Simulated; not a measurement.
# IrBr4N, PBE: a self-consistent calculation at fixed positions

Program: an electronic-structure code (development build), plane waves with its own PAW datasets. The cell is a known structure type with other elements put in, then strained and with its atoms displaced. It was generated, and needn't be a real material.

## Input

Lengths are in Å, energies in eV and positions fractional. Keys for the starting density, mixing and convergence are left out.

```yaml
crystal:
  lattice:
    - [8.486891, 0.1927, 0.020545]
    - [0.210547, 8.953913, 0.026922]
    - [-0.002423, 0.006022, 4.366501]
  atoms:
    - { symbol: Ir, position: [0.999954, 0.002525, 0.002601] }
    - { symbol: Br, position: [0.070796, 0.259106, 0.064314] }
    - { symbol: Br, position: [0.749944, 0.060956, 0.074458] }
    - { symbol: Br, position: [0.270723, 0.940197, 0.06316] }
    - { symbol: "N", position: [0.013353, 0.989176, 0.597748] }
    - { symbol: Br, position: [0.938039, 0.748683, 0.060807] }
kpoints:
  mp_grid: { grid: [2, 2, 4], shift: [0.5, 0.0, 0.0] }
magnetization:
  spin_polarized: false
scf:
  occupations: { method: fermi_dirac }
  lower_state_search: "off"
hamiltonian:
  pseudopotentials: { kind: paw }
  xc: pbe
basis:
  ecutwfc: 420
```

## Result

- Free energy: -23449.5373 eV per cell, -3908.2562 eV per atom (its zero depends on the PAW datasets)
- Energy extrapolated to zero smearing: -23449.4925 eV per cell
- Valence electrons: 50
- k-points at the start of the run: 8
- Spin: not polarised

Electrons near each atom are the smooth valence density's integral over a sphere (radii in Å: Ir 1.40, Br 1.40, N 1.02). The spheres may overlap, only waves up to 11 Å⁻¹ are summed, and the values aren't ionic charges.

| Atom | Electrons |
|---|---|
| Ir 1 | 16.62 |
| Br 2 | 6.06 |
| Br 3 | 6.32 |
| Br 4 | 6.12 |
| N 5 | 4.65 |
| Br 6 | 6.10 |

Long-wave Fourier components of the smooth valence density, as its integral over the cell times exp(-iG·r), in electrons:

| h k l | d, Å | Re | Im |
|---|---|---|---|
| 0 1 0 | 8.947 | 31.7 | 0.06 |
| 1 0 0 | 8.480 | 30.9 | -0.70 |
| 1 1 0 | 6.302 | 17.7 | -0.34 |
| 1 -1 0 | 6.018 | 18.3 | -0.20 |
| 0 2 0 | 4.473 | 14.1 | 0.58 |
| 0 0 1 | 4.367 | 26.1 | -5.16 |
| 2 0 0 | 4.240 | 13.4 | 0.21 |
| 1 2 0 | 4.034 | 13.7 | 0.00 |
| 0 1 1 | 3.931 | 15.3 | -1.41 |
| 0 1 -1 | 3.917 | 15.9 | 0.70 |
| 2 1 0 | 3.902 | 1.67 | 1.00 |
| 1 0 1 | 3.885 | 15.6 | -0.59 |
| 1 -2 0 | 3.883 | 2.05 | -0.30 |
| 1 0 -1 | 3.879 | 14.9 | 0.61 |

This state isn't known to be the ground state.
